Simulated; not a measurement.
# I8Ce2Sm2, a composed functional: a self-consistent calculation at fixed positions

Program: an electronic-structure code (development build), plane waves with its own PAW datasets. The cell matches entry 1534535 of the Crystallography Open Database, at 1.001 times its volume per atom.

## Input

Lengths are in Å, energies in eV and positions fractional. Keys for the starting density, mixing and convergence are left out.

```yaml
crystal:
  lattice:
    - [-4.50923089, 7.36730179, 4.20173308]
    - [2.85657022, -7.36730179, 4.20173308]
    - [4.50923089, 7.36730179, -4.20173308]
  atoms:
    - { symbol: I, position: [0.44378, 0.15165, 0.35369] }
    - { symbol: I, position: [0.20204, 0.34835, 0.79213] }
    - { symbol: I, position: [0.55622, 0.84835, 0.64631] }
    - { symbol: I, position: [0.79796, 0.65165, 0.20787] }
    - { symbol: I, position: [0.86669, 0.37433, 0.63366] }
    - { symbol: I, position: [0.25933, 0.12567, 0.99236] }
    - { symbol: I, position: [0.13331, 0.62567, 0.36634] }
    - { symbol: I, position: [0.74067, 0.87433, 0.00764] }
    - { symbol: Ce, position: [0.50042, 0.25, 0.75042] }
    - { symbol: Ce, position: [0.49958, 0.75, 0.24958] }
    - { symbol: Sm, position: [0.86486, 0.75, 0.61486] }
    - { symbol: Sm, position: [0.13514, 0.25, 0.38514] }
kpoints:
  mp_grid: { grid: [3, 4, 3], shift: [0.0, 0.5, 0.0] }
magnetization:
  spin_polarized: false
scf:
  occupations: { method: fermi_dirac, width: 0.0189 }
  lower_state_search: "off"
hamiltonian:
  pseudopotentials: { kind: paw }
  xc:
    exchange: { pbe: { weight: 1.0, kappa: 0.998, mu: 0.2652 } }
    correlation: lyp
basis:
  ecutwfc: 420
```

## Result

- Free energy: -90274.2147 eV per cell, -7522.8512 eV per atom (its zero depends on the PAW datasets)
- Energy extrapolated to zero smearing: -90274.1845 eV per cell
- Valence electrons: 192
- k-points at the start of the run: 18
- Spin: not polarised

Electrons near each atom are the smooth valence density's integral over a sphere (radii in Å: I 1.40, Ce 1.40, Sm 1.40). The spheres may overlap, only waves up to 11 Å⁻¹ are summed, and the values aren't ionic charges.

| Atom | Electrons |
|---|---|
| I 1 | 15.17 |
| I 2 | 15.17 |
| I 3 | 15.17 |
| I 4 | 15.17 |
| I 5 | 15.19 |
| I 6 | 15.19 |
| I 7 | 15.19 |
| I 8 | 15.19 |
| Ce 9 | 9.38 |
| Ce 10 | 9.38 |
| Sm 11 | 13.69 |
| Sm 12 | 13.69 |

Long-wave Fourier components of the smooth valence density, as its integral over the cell times exp(-iG·r), in electrons:

| h k l | d, Å | Re | Im |
|---|---|---|---|
| 1 -1 1 | 7.367 | 22.1 | 0.00 |
| 1 0 0 | 7.300 | -2.38 | 0.00 |
| 0 1 -1 | 7.300 | -2.38 | 0.00 |
| 0 0 1 | 6.489 | -20.6 | 0.00 |
| 1 -1 0 | 6.489 | 20.6 | 0.00 |
| 0 1 -2 | 4.695 | -8.39 | 0.00 |
| 2 -1 0 | 4.695 | 8.39 | 0.00 |
| 2 -1 1 | 4.240 | 9.88 | 0.00 |
| 1 -2 2 | 4.240 | 9.88 | 0.00 |
| 1 1 -1 | 4.202 | -0.73 | 0.00 |
| 1 0 1 | 4.149 | -14.9 | 0.00 |
| 1 -2 1 | 4.149 | 14.9 | 0.00 |
| 1 -1 2 | 4.062 | 9.53 | 0.00 |
| 2 -2 1 | 4.062 | -9.52 | 0.00 |

This state isn't known to be the ground state.
